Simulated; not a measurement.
# B6W2, PBE with spin-orbit coupling: a self-consistent calculation at fixed positions

Program: an electronic-structure code (development build), plane waves with its own PAW datasets. The cell is a known structure type with other elements put in, then strained and with its atoms displaced. It was generated, and needn't be a real material.

## Input

Lengths are in Å, energies in eV and positions fractional. Keys for the starting density, mixing and convergence are left out.

```yaml
crystal:
  lattice:
    - [2.297106, 4.000471, -0.043092]
    - [-2.231859, 3.9628, 0.026019]
    - [-0.055613, -0.007932, 3.639942]
  atoms:
    - { symbol: B, position: [0.835746, 0.836042, 0.239964] }
    - { symbol: B, position: [0.159039, 0.666404, 0.752753] }
    - { symbol: B, position: [0.335474, 0.830487, 0.25018] }
    - { symbol: B, position: [0.171078, 0.163022, 0.765137] }
    - { symbol: B, position: [0.831592, 0.326595, 0.238218] }
    - { symbol: B, position: [0.667967, 0.171646, 0.751945] }
    - { symbol: W, position: [0.335436, 0.323768, 0.241052], spin: 1, spin_axis: [-0.01528, -0.00218, 0.99988] }
    - { symbol: W, position: [0.660446, 0.670326, 0.748571], spin: 1, spin_axis: [-0.01528, -0.00218, 0.99988] }
kpoints:
  mp_grid: { grid: [5, 5, 5], shift: [0.5, 0.0, 0.0] }
magnetization:
  noncollinear: true
  spin_orbit: true
scf:
  occupations: { method: fermi_dirac }
hamiltonian:
  pseudopotentials: { kind: paw_fr }
  xc: pbe
basis:
  ecutwfc: 420
```

## Result

- Free energy: -21747.9263 eV per cell, -2718.4908 eV per atom (its zero depends on the PAW datasets)
- Energy extrapolated to zero smearing: -21747.8850 eV per cell
- Valence electrons: 46
- k-points at the start of the run: 125
- Spin: spinor wavefunctions, with every site's spin moment under 0.01 μB

Electrons near each atom are the smooth valence density's integral over a sphere (radii in Å: B 1.15, W 1.40). The spheres may overlap, only waves up to 11 Å⁻¹ are summed, and the values aren't ionic charges.

| Atom | Electrons |
|---|---|
| B 1 | 3.08 |
| B 2 | 3.06 |
| B 3 | 3.11 |
| B 4 | 3.12 |
| B 5 | 3.06 |
| B 6 | 3.10 |
| W 7 | 13.41 |
| W 8 | 13.39 |

Long-wave Fourier components of the smooth valence density, as its integral over the cell times exp(-iG·r), in electrons:

| h k l | d, Å | Re | Im |
|---|---|---|---|
| 1 1 0 | 3.981 | -7.83 | -0.22 |
| 1 0 0 | 3.963 | -8.08 | -0.10 |
| 0 1 0 | 3.908 | -6.85 | -0.21 |
| 0 0 1 | 3.639 | 0.89 | 0.01 |
| 1 0 -1 | 2.720 | 9.18 | -0.23 |
| 0 1 1 | 2.696 | -9.65 | -0.78 |
| 1 1 -1 | 2.691 | -9.38 | 0.05 |
| 1 1 1 | 2.681 | 8.90 | 0.55 |
| 1 0 1 | 2.643 | -8.87 | -0.44 |
| 0 1 -1 | 2.631 | 9.12 | -0.21 |
| 2 1 0 | 2.306 | 8.69 | 0.73 |
| 1 2 0 | 2.273 | 8.48 | 0.37 |
| 1 -1 0 | 2.264 | 8.42 | -0.11 |
| 2 2 0 | 1.991 | -5.12 | -0.24 |

This state isn't known to be the ground state.
